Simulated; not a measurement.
# LuO6RuBa2, a composed functional: a self-consistent calculation at fixed positions

Program: an electronic-structure code (development build), plane waves with its own PAW datasets. The cell is strained, with displaced atoms. It was generated, and needn't be a real material.

## Input

Lengths are in Å, energies in eV and positions fractional. Keys for the starting density, mixing and convergence are left out.

```yaml
crystal:
  lattice:
    - [0.152952, 4.212255, 4.161042]
    - [4.206185, 0.058203, 4.255792]
    - [4.170189, 4.271009, 0.094198]
  atoms:
    - { symbol: Lu, position: [0.0062, 0.002821, 0.988913] }
    - { symbol: O, position: [0.734914, 0.268797, 0.280345] }
    - { symbol: O, position: [0.268443, 0.759311, 0.258698] }
    - { symbol: O, position: [0.270335, 0.729113, 0.737355] }
    - { symbol: O, position: [0.758781, 0.241266, 0.747472] }
    - { symbol: O, position: [0.266204, 0.259981, 0.72638] }
    - { symbol: O, position: [0.724633, 0.733026, 0.265696] }
    - { symbol: Ru, position: [0.502465, 0.495087, 0.489852] }
    - { symbol: Ba, position: [0.250202, 0.238682, 0.269176] }
    - { symbol: Ba, position: [0.753674, 0.730433, 0.765066] }
kpoints:
  mp_grid: { grid: [4, 4, 4], shift: [0.0, 0.0, 0.0] }
magnetization:
  spin_polarized: false
scf:
  occupations: { method: fermi_dirac }
  lower_state_search: "off"
hamiltonian:
  pseudopotentials: { kind: paw }
  xc: { exchange: r2scan, correlation: pbe }
basis:
  ecutwfc: 500
```

## Result

- Free energy: -35981.7861 eV per cell, -3598.1786 eV per atom (its zero depends on the PAW datasets)
- Energy extrapolated to zero smearing: -35981.6611 eV per cell
- Valence electrons: 97
- k-points at the start of the run: 36
- Spin: not polarised

Electrons near each atom are the smooth valence density's integral over a sphere (radii in Å: Lu 1.40, O 0.95, Ru 1.40, Ba 1.40). The spheres may overlap, only waves up to 11 Å⁻¹ are summed, and the values aren't ionic charges.

| Atom | Electrons |
|---|---|
| Lu 1 | 23.25 |
| O 2 | 5.80 |
| O 3 | 5.72 |
| O 4 | 5.73 |
| O 5 | 5.72 |
| O 6 | 5.75 |
| O 7 | 5.73 |
| Ru 8 | 15.99 |
| Ba 9 | 7.37 |
| Ba 10 | 7.36 |

Long-wave Fourier components of the smooth valence density, as its integral over the cell times exp(-iG·r), in electrons:

| h k l | d, Å | Re | Im |
|---|---|---|---|
| 1 1 1 | 4.923 | 4.81 | -0.46 |
| 0 1 0 | 4.833 | 6.40 | -0.81 |
| 0 0 1 | 4.774 | 5.00 | 0.83 |
| 1 0 0 | 4.685 | 5.54 | -0.65 |
| 1 0 1 | 4.211 | 31.5 | 3.45 |
| 1 1 0 | 4.158 | 31.6 | -3.44 |
| 0 1 1 | 4.107 | 31.8 | 3.03 |
| 1 2 1 | 2.991 | 24.5 | 0.12 |
| 1 1 2 | 2.983 | 24.5 | 4.99 |
| 0 1 -1 | 2.961 | 23.9 | -0.02 |
| 2 1 1 | 2.957 | 24.4 | -0.03 |
| 1 -1 0 | 2.900 | 23.7 | -0.47 |
| 1 0 -1 | 2.858 | 23.5 | -2.89 |
| 2 1 2 | 2.561 | 6.78 | -0.58 |

This state isn't known to be the ground state.
